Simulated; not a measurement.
# CsPbBr3, PBE: a self-consistent calculation at fixed positions

Program: an electronic-structure code (development build), plane waves with its own PAW datasets. The cell is a known structure type with other elements put in, then strained and with its atoms displaced. It was generated, and needn't be a real material.

## Input

Lengths are in Å, energies in eV and positions fractional. Keys for the starting density, mixing and convergence are left out.

```yaml
crystal:
  lattice:
    - [5.64363, -0.019728, 0.009512]
    - [-0.019728, 5.605534, 0.007086]
    - [0.009512, 0.007086, 5.692378]
  atoms:
    - { symbol: Cs, position: [0.963654, 0.959736, 0.023385] }
    - { symbol: Pb, position: [0.481534, 0.537355, 0.476332] }
    - { symbol: Br, position: [0.959629, 0.494785, 0.531387] }
    - { symbol: Br, position: [0.501533, 0.031038, 0.513932] }
    - { symbol: Br, position: [0.48627, 0.480778, 0.989678] }
kpoints:
  mp_grid: { grid: [3, 3, 3], shift: [0.0, 0.5, 0.5] }
magnetization:
  spin_polarized: false
scf:
  occupations: { method: fermi_dirac }
  lower_state_search: "off"
hamiltonian:
  pseudopotentials: { kind: paw }
  xc: pbe
basis:
  ecutwfc: 420
```

## Result

- Free energy: -25932.6298 eV per cell, -5186.5260 eV per atom (its zero depends on the PAW datasets)
- Energy extrapolated to zero smearing: -25932.6298 eV per cell
- Valence electrons: 44
- k-points at the start of the run: 14
- Spin: not polarised

Electrons near each atom are the smooth valence density's integral over a sphere (radii in Å: Cs 1.40, Pb 1.40, Br 1.40). The spheres may overlap, only waves up to 11 Å⁻¹ are summed, and the values aren't ionic charges.

| Atom | Electrons |
|---|---|
| Cs 1 | 6.67 |
| Pb 2 | 11.98 |
| Br 3 | 6.12 |
| Br 4 | 6.14 |
| Br 5 | 6.12 |

Long-wave Fourier components of the smooth valence density, as its integral over the cell times exp(-iG·r), in electrons:

| h k l | d, Å | Re | Im |
|---|---|---|---|
| 0 0 1 | 5.692 | -10.4 | -0.66 |
| 1 0 0 | 5.644 | -10.8 | 1.09 |
| 0 1 0 | 5.605 | -10.5 | 2.26 |
| 1 0 1 | 4.014 | 9.45 | 1.55 |
| 1 0 -1 | 4.001 | 9.83 | -0.24 |
| 0 1 1 | 3.999 | 9.83 | -0.62 |
| 1 -1 0 | 3.991 | 9.31 | 1.25 |
| 0 1 -1 | 3.989 | 8.58 | -0.54 |
| 1 1 0 | 3.963 | 9.26 | 1.58 |
| 1 -1 1 | 3.269 | 6.38 | -3.97 |
| 1 -1 -1 | 3.267 | 5.15 | 0.72 |
| 1 1 1 | 3.259 | 4.95 | 1.12 |
| 1 1 -1 | 3.246 | 4.52 | 5.77 |
| 0 0 2 | 2.846 | 16.9 | 0.21 |

This state isn't known to be the ground state.
